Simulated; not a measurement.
# Cs4B2As4, a composed functional: a self-consistent calculation at fixed positions

Program: an electronic-structure code (development build), plane waves with its own PAW datasets. The cell is a known structure type with other elements put in, at an estimated volume, with no exact symmetry. It was generated, and needn't be a real material.

## Input

Lengths are in Å, energies in eV and positions fractional. Keys for the starting density, mixing and convergence are left out.

```yaml
crystal:
  lattice:
    - [0.00427842, -0.00420764, 6.85798729]
    - [6.89153107, -3.68811814, 3.4355579]
    - [6.87806785, 3.67089829, -3.42694747]
  atoms:
    - { symbol: Cs, position: [0.367963, 0.980384, 0.702452] }
    - { symbol: Cs, position: [0.681627, 0.967068, 0.320954] }
    - { symbol: Cs, position: [0.18098, 0.709001, 0.043497] }
    - { symbol: Cs, position: [0.828909, 0.301595, 0.978289] }
    - { symbol: B, position: [0.255082, 0.501362, 0.532602] }
    - { symbol: B, position: [0.792631, 0.479439, 0.520571] }
    - { symbol: As, position: [0.337754, 0.767306, 0.432315] }
    - { symbol: As, position: [0.645218, 0.241979, 0.592633] }
    - { symbol: As, position: [0.187676, 0.436593, 0.735612] }
    - { symbol: As, position: [0.849741, 0.571808, 0.246716] }
kpoints:
  mp_grid: { grid: [4, 3, 3], shift: [0.5, 0.5, 0.0] }
magnetization:
  spin_polarized: false
scf:
  occupations: { method: fermi_dirac }
  lower_state_search: "off"
hamiltonian:
  pseudopotentials: { kind: paw }
  xc:
    exchange: { pbe: { weight: 1.0, kappa: 0.577, mu: 0.1781 } }
    correlation: pbe
basis:
  ecutwfc: 420
```

## Result

- Free energy: -42137.9574 eV per cell, -4213.7957 eV per atom (its zero depends on the PAW datasets)
- Energy extrapolated to zero smearing: -42137.8326 eV per cell
- Valence electrons: 102
- k-points at the start of the run: 18
- Spin: not polarised

Electrons near each atom are the smooth valence density's integral over a sphere (radii in Å: Cs 1.40, B 1.15, As 1.40). The spheres may overlap, only waves up to 11 Å⁻¹ are summed, and the values aren't ionic charges.

| Atom | Electrons |
|---|---|
| Cs 1 | 6.69 |
| Cs 2 | 6.69 |
| Cs 3 | 6.69 |
| Cs 4 | 6.70 |
| B 5 | 2.52 |
| B 6 | 2.16 |
| As 7 | 13.82 |
| As 8 | 13.81 |
| As 9 | 14.14 |
| As 10 | 13.82 |

Long-wave Fourier components of the smooth valence density, as its integral over the cell times exp(-iG·r), in electrons:

| h k l | d, Å | Re | Im |
|---|---|---|---|
| 0 1 1 | 6.885 | 23.0 | -1.70 |
| 0 1 0 | 6.494 | -18.3 | 2.69 |
| 0 0 1 | 6.481 | -21.4 | 2.05 |
| 1 1 0 | 6.142 | 1.06 | 2.93 |
| 1 0 -1 | 6.136 | 0.19 | 8.29 |
| 1 1 -1 | 5.019 | 6.91 | -4.58 |
| 1 0 0 | 5.013 | -2.80 | -1.47 |
| 1 2 0 | 4.061 | 25.3 | -4.22 |
| 1 -1 -1 | 4.054 | 22.1 | -0.75 |
| 1 1 1 | 4.051 | -19.5 | 0.81 |
| 1 0 -2 | 4.051 | -16.0 | -1.84 |
| 0 2 1 | 3.898 | -10.4 | -2.35 |
| 0 1 2 | 3.889 | -6.94 | 5.85 |
| 1 2 1 | 3.817 | 0.26 | 1.94 |

This state isn't known to be the ground state.
